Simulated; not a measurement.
# Ti2O4, r2SCAN with spin-orbit coupling: a self-consistent calculation at fixed positions

Program: an electronic-structure code (development build), plane waves with its own PAW datasets. The cell is strained, with displaced atoms. It was generated, and needn't be a real material.

## Input

Lengths are in Å, energies in eV and positions fractional. Keys for the starting density, mixing and convergence are left out.

```yaml
crystal:
  lattice:
    - [-1.85341438, 1.79867161, 4.60107641]
    - [1.80014877, -1.8852648, 4.61432333]
    - [1.89312383, 1.92497426, -4.63549515]
  atoms:
    - { symbol: Ti, position: [0.02902015, 0.00242381, 0.00506405], spin: 1, spin_axis: [0.3529, 0.35884, -0.86411] }
    - { symbol: Ti, position: [0.7757317, 0.28081846, 0.53585318], spin: 1, spin_axis: [0.3529, 0.35884, -0.86411] }
    - { symbol: O, position: [0.13694975, 0.18479502, 0.97627463] }
    - { symbol: O, position: [0.90364213, 0.42372606, 0.47895394] }
    - { symbol: O, position: [0.55932406, 0.08702538, 0.52626535] }
    - { symbol: O, position: [0.80701245, 0.81450749, 0.99940778] }
kpoints:
  mp_grid: { grid: [5, 5, 7], shift: [0.0, 0.0, 0.5] }
magnetization:
  noncollinear: true
  spin_orbit: true
scf:
  occupations: { method: fermi_dirac }
hamiltonian:
  pseudopotentials: { kind: paw_fr }
  xc: r2scan
basis:
  ecutwfc: 500
```

## Result

- Free energy: -7283.7272 eV per cell, -1213.9545 eV per atom (its zero depends on the PAW datasets)
- Energy extrapolated to zero smearing: -7283.7272 eV per cell
- Valence electrons: 48
- k-points at the start of the run: 175
- Spin: spinor wavefunctions, with every site's spin moment under 0.01 μB

Electrons near each atom are the smooth valence density's integral over a sphere (radii in Å: Ti 1.40, O 0.95). The spheres may overlap, only waves up to 11 Å⁻¹ are summed, and the values aren't ionic charges.

| Atom | Electrons |
|---|---|
| Ti 1 | 13.80 |
| Ti 2 | 13.78 |
| O 3 | 6.23 |
| O 4 | 6.15 |
| O 5 | 5.93 |
| O 6 | 5.93 |

Long-wave Fourier components of the smooth valence density, as its integral over the cell times exp(-iG·r), in electrons:

| h k l | d, Å | Re | Im |
|---|---|---|---|
| 1 1 -1 | 4.607 | 0.10 | -0.32 |
| 0 1 -1 | 3.474 | 10.9 | 11.5 |
| 1 0 -1 | 3.441 | 13.2 | -11.8 |
| 1 0 0 | 3.430 | 13.3 | 11.9 |
| 0 1 0 | 3.414 | 10.1 | -12.5 |
| 0 0 1 | 2.650 | 0.21 | 2.02 |
| 1 -1 0 | 2.594 | -0.17 | -1.15 |
| 1 2 -2 | 2.391 | -2.49 | 0.23 |
| 2 1 -2 | 2.374 | 0.34 | -4.37 |
| 1 2 -1 | 2.348 | 0.84 | -3.70 |
| 2 1 -1 | 2.348 | -4.95 | -2.41 |
| 1 1 -2 | 2.318 | 0.68 | -1.00 |
| 2 2 -2 | 2.303 | 8.57 | -3.67 |
| 1 1 0 | 2.276 | 2.69 | -4.21 |

This state isn't known to be the ground state.
